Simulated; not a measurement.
# K2Sn2Ge2, r2SCAN0: a self-consistent calculation at fixed positions

Program: an electronic-structure code (development build), plane waves with its own PAW datasets. The cell is a known structure type with other elements put in, at an estimated volume. It was generated, and needn't be a real material.

## Input

Lengths are in Å, energies in eV and positions fractional. Keys for the starting density, mixing and convergence are left out.

```yaml
crystal:
  lattice:
    - [2.109033, 3.652953, 0.0]
    - [-2.109033, 3.652953, 0.0]
    - [0.0, 0.0, 12.742441]
  atoms:
    - { symbol: K, position: [0.3333, 0.3334, 0.7018] }
    - { symbol: K, position: [0.6666, 0.6667, 0.2018] }
    - { symbol: Sn, position: [0.0, 0.0, 0.0] }
    - { symbol: Sn, position: [0.0, 0.0, 0.5] }
    - { symbol: Ge, position: [0.3333, 0.3334, 0.3923] }
    - { symbol: Ge, position: [0.6666, 0.6667, 0.8923] }
kpoints:
  mp_grid: { grid: [3, 3, 1], shift: [0, 0, 0] }
magnetization:
  spin_polarized: false
scf:
  occupations: { method: fermi_dirac }
hamiltonian:
  pseudopotentials: { kind: paw }
  xc: r2scan0
basis:
  ecutwfc: 500
```

## Result

The hybrid ran on the mesh above. Its free energy and density were then corrected to a 5×5×2 mesh, by adding the change that an r2SCAN run showed between the two meshes.

- Free energy: -23765.6718 eV per cell, -3960.9453 eV per atom (its zero depends on the PAW datasets)
- Valence electrons: 74
- k-points at the start of the run: 4
- Spin: not polarised

Electrons near each atom are the smooth valence density's integral over a sphere (radii in Å: K 1.40, Sn 1.40, Ge 1.40). The spheres may overlap, only waves up to 11 Å⁻¹ are summed, and the values aren't ionic charges.

| Atom | Electrons |
|---|---|
| K 1 | 7.82 |
| K 2 | 7.82 |
| Sn 3 | 12.17 |
| Sn 4 | 12.17 |
| Ge 5 | 12.73 |
| Ge 6 | 12.73 |

Long-wave Fourier components of the smooth valence density, as its integral over the cell times exp(-iG·r), in electrons:

| h k l | d, Å | Re | Im |
|---|---|---|---|
| 0 0 2 | 6.371 | 17.3 | 16.2 |
| 1 1 0 | 3.653 | 2.42 | 0.00 |
| 0 1 0 | 3.653 | 2.40 | 0.01 |
| 1 0 0 | 3.653 | 2.40 | -0.01 |
| 1 1 1 | 3.511 | 1.97 | -17.2 |
| 1 1 -1 | 3.511 | -1.97 | -17.2 |
| 0 1 1 | 3.511 | -1.97 | 17.1 |
| 0 1 -1 | 3.511 | 1.98 | 17.1 |
| 1 0 1 | 3.511 | -1.98 | 17.1 |
| 1 0 -1 | 3.511 | 1.97 | 17.1 |
| 0 0 4 | 3.186 | 2.66 | 18.0 |
| 1 1 2 | 3.169 | 19.2 | -6.79 |
| 1 1 -2 | 3.169 | 19.2 | 6.79 |
| 0 1 2 | 3.169 | 19.2 | -6.80 |

This state isn't known to be the ground state.
